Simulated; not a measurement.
# Ge12Sn4La4Co2O8, r2SCAN: a self-consistent calculation at fixed positions

Program: an electronic-structure code (development build), plane waves with its own PAW datasets. The cell is a stack of two films. It was generated, and needn't be a real material.

## Input

Lengths are in Å, energies in eV and positions fractional. Keys for the starting density, mixing and convergence are left out.

```yaml
crystal:
  lattice:
    - [5.357316, -0.001306, 0.023977]
    - [0.284512, -5.358185, -0.057912]
    - [0.077002, 0.190556, 17.645035]
  atoms:
    - { symbol: Ge, position: [0.03628, 0.110626, 0.103239] }
    - { symbol: Ge, position: [0.140578, 0.151642, 0.403351] }
    - { symbol: Ge, position: [0.550114, 0.617707, 0.085643] }
    - { symbol: Ge, position: [0.608752, 0.69903, 0.409194] }
    - { symbol: Ge, position: [0.130177, 0.687693, 0.233068] }
    - { symbol: Ge, position: [0.205999, 0.735262, 0.537211] }
    - { symbol: Ge, position: [0.529121, 0.57584, 0.225076] }
    - { symbol: Ge, position: [0.606053, 0.691921, 0.535089] }
    - { symbol: Ge, position: [0.499461, 0.969429, 0.073487] }
    - { symbol: Ge, position: [0.620394, 0.075491, 0.390313] }
    - { symbol: Ge, position: [0.083534, 0.059885, 0.206129] }
    - { symbol: Ge, position: [0.135592, 0.193293, 0.527435] }
    - { symbol: Sn, position: [0.582433, 0.119509, 0.239495] }
    - { symbol: Sn, position: [0.675405, 0.265771, 0.543591] }
    - { symbol: Sn, position: [0.997874, 0.555033, 0.080374] }
    - { symbol: Sn, position: [0.064241, 0.671906, 0.37471] }
    - { symbol: La, position: [0.103141, 0.828719, 0.699555] }
    - { symbol: La, position: [0.616049, 0.295777, 0.703487] }
    - { symbol: La, position: [0.601957, 0.339182, 0.895055] }
    - { symbol: La, position: [0.139808, 0.85551, 0.903512] }
    - { symbol: Co, position: [0.579658, 0.895172, 0.803782] }
    - { symbol: Co, position: [0.123694, 0.342051, 0.792466] }
    - { symbol: O, position: [0.369445, 0.599793, 0.817923] }
    - { symbol: O, position: [0.320549, 0.103276, 0.793381] }
    - { symbol: O, position: [0.861013, 0.071715, 0.795895] }
    - { symbol: O, position: [0.815931, 0.60533, 0.803602] }
    - { symbol: O, position: [0.580374, 0.845239, 0.917709] }
    - { symbol: O, position: [0.098992, 0.333835, 0.926262] }
    - { symbol: O, position: [0.11711, 0.310729, 0.69333] }
    - { symbol: O, position: [0.631063, 0.857663, 0.680364] }
kpoints:
  mp_grid: { grid: [4, 4, 1], shift: [0.0, 0.5, 0.0] }
magnetization:
  spin_polarized: false
scf:
  occupations: { method: fermi_dirac, width: 0.0287 }
  lower_state_search: "off"
hamiltonian:
  pseudopotentials: { kind: paw }
  xc: r2scan
basis:
  ecutwfc: 500
```

## Result

- Free energy: -115652.9926 eV per cell, -3855.0998 eV per atom (its zero depends on the PAW datasets)
- Energy extrapolated to zero smearing: -115652.9771 eV per cell
- Valence electrons: 350
- k-points at the start of the run: 8
- Spin: not polarised

Electrons near each atom are the smooth valence density's integral over a sphere (radii in Å: Ge 1.40, Sn 1.40, La 1.40, Co 1.39, O 0.95). The spheres may overlap, only waves up to 11 Å⁻¹ are summed, and the values aren't ionic charges.

| Atom | Electrons |
|---|---|
| Ge 1 | 13.86 |
| Ge 2 | 13.14 |
| Ge 3 | 13.79 |
| Ge 4 | 13.58 |
| Ge 5 | 13.63 |
| Ge 6 | 13.26 |
| Ge 7 | 13.22 |
| Ge 8 | 13.61 |
| Ge 9 | 13.43 |
| Ge 10 | 13.35 |
| Ge 11 | 14.13 |
| Ge 12 | 13.29 |
| Sn 13 | 12.41 |
| Sn 14 | 12.57 |
| Sn 15 | 12.41 |
| Sn 16 | 12.45 |
| La 17 | 8.19 |
| La 18 | 8.33 |
| La 19 | 8.20 |
| La 20 | 8.21 |
| Co 21 | 18.03 |
| Co 22 | 18.37 |
| O 23 | 5.79 |
| O 24 | 6.05 |
| O 25 | 5.81 |
| O 26 | 5.71 |
| O 27 | 5.64 |
| O 28 | 5.56 |
| O 29 | 5.73 |
| O 30 | 5.61 |

Long-wave Fourier components of the smooth valence density, as its integral over the cell times exp(-iG·r), in electrons:

| h k l | d, Å | Re | Im |
|---|---|---|---|
| 0 0 1 | 17.641 | -7.14 | -0.19 |
| 0 0 2 | 8.821 | -21.4 | 7.34 |
| 0 0 3 | 5.880 | -66.0 | -36.9 |
| 0 1 0 | 5.357 | 20.2 | 13.4 |
| 1 0 0 | 5.349 | -10.7 | -11.1 |
| 0 1 -1 | 5.157 | -17.3 | 5.25 |
| 1 0 1 | 5.134 | -1.85 | -5.62 |
| 1 0 -1 | 5.105 | 3.69 | 1.10 |
| 0 1 1 | 5.095 | 13.8 | -2.13 |
| 0 1 -2 | 4.624 | -6.79 | 0.45 |
| 1 0 2 | 4.594 | -6.32 | 0.11 |
| 1 0 -2 | 4.554 | -2.95 | 11.9 |
| 0 1 2 | 4.535 | -6.67 | 12.6 |
| 0 0 4 | 4.410 | 6.53 | -33.1 |

This state isn't known to be the ground state.
